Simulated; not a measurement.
# S4Sr2, r2SCAN: a self-consistent calculation at fixed positions

Program: an electronic-structure code (development build), plane waves with its own PAW datasets. The cell is a known structure type with other elements put in, then strained and with its atoms displaced. It was generated, and needn't be a real material.

## Input

Lengths are in Å, energies in eV and positions fractional. Keys for the starting density, mixing and convergence are left out.

```yaml
crystal:
  lattice:
    - [-2.373772, 3.679124, 4.173812]
    - [4.717978, 0.019708, -0.035124]
    - [2.404516, 3.811698, -4.276353]
  atoms:
    - { symbol: S, position: [0.221649, 0.192804, 0.871089] }
    - { symbol: S, position: [0.59474, 0.155789, 0.301523] }
    - { symbol: S, position: [0.778468, 0.827108, 0.087935] }
    - { symbol: S, position: [0.42099, 0.89459, 0.669933] }
    - { symbol: Sr, position: [0.801586, 0.55686, 0.747791] }
    - { symbol: Sr, position: [0.228098, 0.509373, 0.297729] }
kpoints:
  mp_grid: { grid: [3, 5, 3], shift: [0.0, 0.5, 0.5] }
magnetization:
  spin_polarized: false
scf:
  occupations: { method: gaussian, width: 0.0311 }
  lower_state_search: "off"
hamiltonian:
  pseudopotentials: { kind: paw }
  xc: r2scan
basis:
  ecutwfc: 500
```

## Result

- Free energy: -10738.9808 eV per cell, -1789.8301 eV per atom (its zero depends on the PAW datasets)
- Energy extrapolated to zero smearing: -10738.9796 eV per cell
- Valence electrons: 44
- k-points at the start of the run: 23
- Spin: not polarised

Electrons near each atom are the smooth valence density's integral over a sphere (radii in Å: S 1.32, Sr 1.40). The spheres may overlap, only waves up to 11 Å⁻¹ are summed, and the values aren't ionic charges.

| Atom | Electrons |
|---|---|
| S 1 | 5.15 |
| S 2 | 5.15 |
| S 3 | 5.16 |
| S 4 | 5.15 |
| Sr 5 | 7.97 |
| Sr 6 | 7.96 |

Long-wave Fourier components of the smooth valence density, as the integral over the cell of the density times exp(-iG·r), in electrons:

| h k l | d, Å | Re | Im |
|---|---|---|---|
| 0 0 1 | 5.670 | 1.31 | 0.98 |
| 1 0 0 | 5.520 | -2.97 | 0.07 |
| 1 0 -1 | 4.206 | 6.78 | 1.23 |
| 1 -1 -1 | 4.140 | -1.85 | -3.38 |
| 0 1 0 | 4.090 | -3.42 | 1.50 |
| 0 1 1 | 4.006 | -0.10 | 0.92 |
| 1 -1 0 | 3.977 | -0.70 | -0.45 |
| 1 0 1 | 3.744 | 0.02 | 3.66 |
| 1 -1 -2 | 2.940 | 5.24 | 1.22 |
| 0 1 -1 | 2.893 | 3.20 | -0.31 |
| 2 -1 -1 | 2.887 | -7.89 | -0.41 |
| 1 1 0 | 2.863 | -8.04 | 1.43 |
| 0 0 2 | 2.835 | -10.2 | 1.97 |
| 0 1 2 | 2.806 | 12.1 | -3.11 |

This state isn't known to be the ground state.
